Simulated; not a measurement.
# MgCu2, PBE: a self-consistent calculation at fixed positions

Program: an electronic-structure code (development build), plane waves with its own PAW datasets. The cell is a known structure type with other elements put in, at an estimated volume. It was generated, and needn't be a real material.

## Input

Lengths are in Å, energies in eV and positions fractional. Keys for the starting density, mixing and convergence are left out.

```yaml
crystal:
  lattice:
    - [0.0, 3.25447, 0.0]
    - [3.25447, 0.0, 0.0]
    - [1.627235, 1.627235, -3.7306]
  atoms:
    - { symbol: Mg, position: [0.0, 0.0, 0.0] }
    - { symbol: Cu, position: [0.333, 0.333, 0.334] }
    - { symbol: Cu, position: [0.667, 0.667, 0.666] }
kpoints:
  mp_grid: { grid: [6, 6, 5], shift: [0.0, 0.0, 0.0] }
magnetization:
  spin_polarized: false
scf:
  occupations: { method: fermi_dirac }
  lower_state_search: "off"
hamiltonian:
  pseudopotentials: { kind: paw }
  xc: pbe
basis:
  ecutwfc: 420
```

## Result

- Free energy: -15173.9598 eV per cell, -5057.9866 eV per atom (its zero depends on the PAW datasets)
- Energy extrapolated to zero smearing: -15173.9430 eV per cell
- Valence electrons: 48
- k-points at the start of the run: 55
- Spin: not polarised

Electrons near each atom are the smooth valence density's integral over a sphere (radii in Å: Mg 1.40, Cu 1.40). The spheres may overlap, only waves up to 11 Å⁻¹ are summed, and the values aren't ionic charges.

| Atom | Electrons |
|---|---|
| Mg 1 | 9.48 |
| Cu 2 | 18.76 |
| Cu 3 | 18.76 |

Long-wave Fourier components of the smooth valence density, as its integral over the cell times exp(-iG·r), in electrons:

| h k l | d, Å | Re | Im |
|---|---|---|---|
| 0 0 1 | 3.731 | -8.16 | 0.00 |
| 0 1 0 | 2.983 | -7.38 | 0.00 |
| 1 0 0 | 2.983 | -7.38 | 0.00 |
| 0 1 1 | 2.983 | -7.39 | 0.00 |
| 1 0 1 | 2.983 | -7.39 | 0.00 |
| 1 1 1 | 2.301 | 31.3 | 0.00 |
| 1 -1 0 | 2.301 | 31.3 | 0.00 |
| 0 1 2 | 1.976 | 28.2 | 0.00 |
| 0 1 -1 | 1.976 | 28.1 | 0.00 |
| 1 0 2 | 1.976 | 28.2 | 0.00 |
| 1 0 -1 | 1.976 | 28.1 | 0.00 |
| 1 1 0 | 1.959 | -5.55 | 0.00 |
| 1 -1 1 | 1.959 | -5.55 | 0.00 |
| 1 -1 -1 | 1.959 | -5.55 | 0.00 |

This state isn't known to be the ground state.
